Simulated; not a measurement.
# HSiGaCa, r2SCANh: a self-consistent calculation at fixed positions

Program: an electronic-structure code (development build), plane waves with its own PAW datasets. The cell is strained, with displaced atoms. It was generated, and needn't be a real material.

## Input

Lengths are in Å, energies in eV and positions fractional. Keys for the starting density, mixing and convergence are left out.

```yaml
crystal:
  lattice:
    - [4.049187, -0.062657, 0.066219]
    - [-2.078857, 3.563803, -0.038397]
    - [0.077091, -0.007108, 4.881689]
  atoms:
    - { symbol: H, position: [0.669084, 0.345774, 0.941138] }
    - { symbol: Si, position: [0.353147, 0.678751, 0.432672] }
    - { symbol: Ga, position: [0.683694, 0.308537, 0.569863] }
    - { symbol: Ca, position: [0.005214, 0.014613, 0.995303] }
kpoints:
  mp_grid: { grid: [3, 3, 2], shift: [0, 0, 0] }
magnetization:
  spin_polarized: false
scf:
  occupations: { method: fermi_dirac }
hamiltonian:
  pseudopotentials: { kind: paw }
  xc: r2scanh
basis:
  ecutwfc: 500
```

## Result

The hybrid ran on the mesh above. Its free energy and density were then corrected to a 5×5×4 mesh, by adding the change that an r2SCAN run showed between the two meshes.

- Free energy: -6267.9797 eV per cell, -1566.9949 eV per atom (its zero depends on the PAW datasets)
- Valence electrons: 28
- k-points at the start of the run: 10
- Spin: not polarised

Electrons near each atom are the smooth valence density's integral over a sphere (radii in Å: H 0.66, Si 1.40, Ga 1.40, Ca 1.40). The spheres may overlap, only waves up to 11 Å⁻¹ are summed, and the values aren't ionic charges.

| Atom | Electrons |
|---|---|
| H 1 | 0.67 |
| Si 2 | 3.41 |
| Ga 3 | 12.30 |
| Ca 4 | 8.40 |

Long-wave Fourier components of the smooth valence density, as its integral over the cell times exp(-iG·r), in electrons:

| h k l | d, Å | Re | Im |
|---|---|---|---|
| 0 0 1 | 4.880 | -3.97 | 4.19 |
| 1 -1 0 | 3.558 | -1.84 | -5.82 |
| 0 1 0 | 3.531 | 1.50 | -8.91 |
| 1 0 0 | 3.465 | 0.84 | 8.15 |
| 1 -1 1 | 2.916 | 14.6 | 2.20 |
| 0 1 -1 | 2.864 | 4.09 | 6.84 |
| 1 0 1 | 2.861 | 4.80 | -7.50 |
| 0 1 1 | 2.858 | 12.3 | 4.53 |
| 1 -1 -1 | 2.836 | 7.81 | 7.07 |
| 1 0 -1 | 2.791 | 12.4 | -4.99 |
| 0 0 2 | 2.440 | 10.5 | -5.21 |
| 1 -2 0 | 2.063 | 10.7 | -2.25 |
| 1 -1 2 | 2.040 | -3.17 | 0.59 |
| 2 -1 0 | 2.023 | 10.6 | -2.40 |

This state isn't known to be the ground state.
